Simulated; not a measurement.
# BiAgCs2Br6, LC-ωPBE: a self-consistent calculation at fixed positions

Program: an electronic-structure code (development build), plane waves with its own PAW datasets. The cell matches entry 4131244 of the Crystallography Open Database, at 1.009 times its volume per atom.

## Input

Lengths are in Å, energies in eV and positions fractional. Keys for the starting density, mixing and convergence are left out.

```yaml
crystal:
  lattice:
    - [0.0, 5.63365, 5.63365]
    - [5.63365, 0.0, 5.63365]
    - [5.63365, 5.63365, 0.0]
  atoms:
    - { symbol: Bi, position: [0.0, 0.0, 0.0] }
    - { symbol: Ag, position: [0.5, 0.5, 0.5] }
    - { symbol: Cs, position: [0.25, 0.25, 0.25] }
    - { symbol: Cs, position: [0.75, 0.75, 0.75] }
    - { symbol: Br, position: [0.25055, 0.74945, 0.25055] }
    - { symbol: Br, position: [0.25055, 0.74945, 0.74945] }
    - { symbol: Br, position: [0.74945, 0.25055, 0.74945] }
    - { symbol: Br, position: [0.74945, 0.25055, 0.25055] }
    - { symbol: Br, position: [0.25055, 0.25055, 0.74945] }
    - { symbol: Br, position: [0.74945, 0.74945, 0.25055] }
kpoints:
  mp_grid: { grid: [2, 2, 2], shift: [0, 0, 0] }
magnetization:
  spin_polarized: false
scf:
  occupations: { method: fermi_dirac, width: 0.0936 }
hamiltonian:
  pseudopotentials: { kind: paw }
  xc: lc_wpbe
basis:
  ecutwfc: 420
```

## Result

The hybrid ran on the mesh above. Its free energy and density were then corrected to a 3×3×3 mesh, by adding the change that a PBE run showed between the two meshes.

- Free energy: -48028.3401 eV per cell, -4802.8340 eV per atom (its zero depends on the PAW datasets)
- Valence electrons: 94
- k-points at the start of the run: 3
- Spin: not polarised

Electrons near each atom are the smooth valence density's integral over a sphere (radii in Å: Bi 1.40, Ag 1.40, Cs 1.40, Br 1.40). The spheres may overlap, only waves up to 11 Å⁻¹ are summed, and the values aren't ionic charges.

| Atom | Electrons |
|---|---|
| Bi 1 | 12.50 |
| Ag 2 | 17.88 |
| Cs 3 | 6.67 |
| Cs 4 | 6.67 |
| Br 5 | 6.13 |
| Br 6 | 6.13 |
| Br 7 | 6.13 |
| Br 8 | 6.13 |
| Br 9 | 6.13 |
| Br 10 | 6.13 |

Long-wave Fourier components of the smooth valence density, as its integral over the cell times exp(-iG·r), in electrons:

| h k l | d, Å | Re | Im |
|---|---|---|---|
| 0 0 1 | 6.505 | -4.77 | 0.00 |
| 0 1 0 | 6.505 | -4.77 | 0.00 |
| 1 0 0 | 6.505 | -4.77 | 0.00 |
| 1 1 1 | 6.505 | -4.77 | 0.00 |
| 0 1 1 | 5.634 | 27.0 | 0.00 |
| 1 0 1 | 5.634 | 27.0 | 0.00 |
| 1 1 0 | 5.634 | 27.0 | 0.00 |
| 0 1 -1 | 3.984 | 25.2 | 0.00 |
| 1 0 -1 | 3.984 | 25.2 | 0.00 |
| 1 1 2 | 3.984 | 25.2 | 0.00 |
| 1 2 1 | 3.984 | 25.2 | 0.00 |
| 1 -1 0 | 3.984 | 25.2 | 0.00 |
| 2 1 1 | 3.984 | 25.2 | 0.00 |
| 0 1 2 | 3.397 | -4.95 | 0.00 |

This state isn't known to be the ground state.
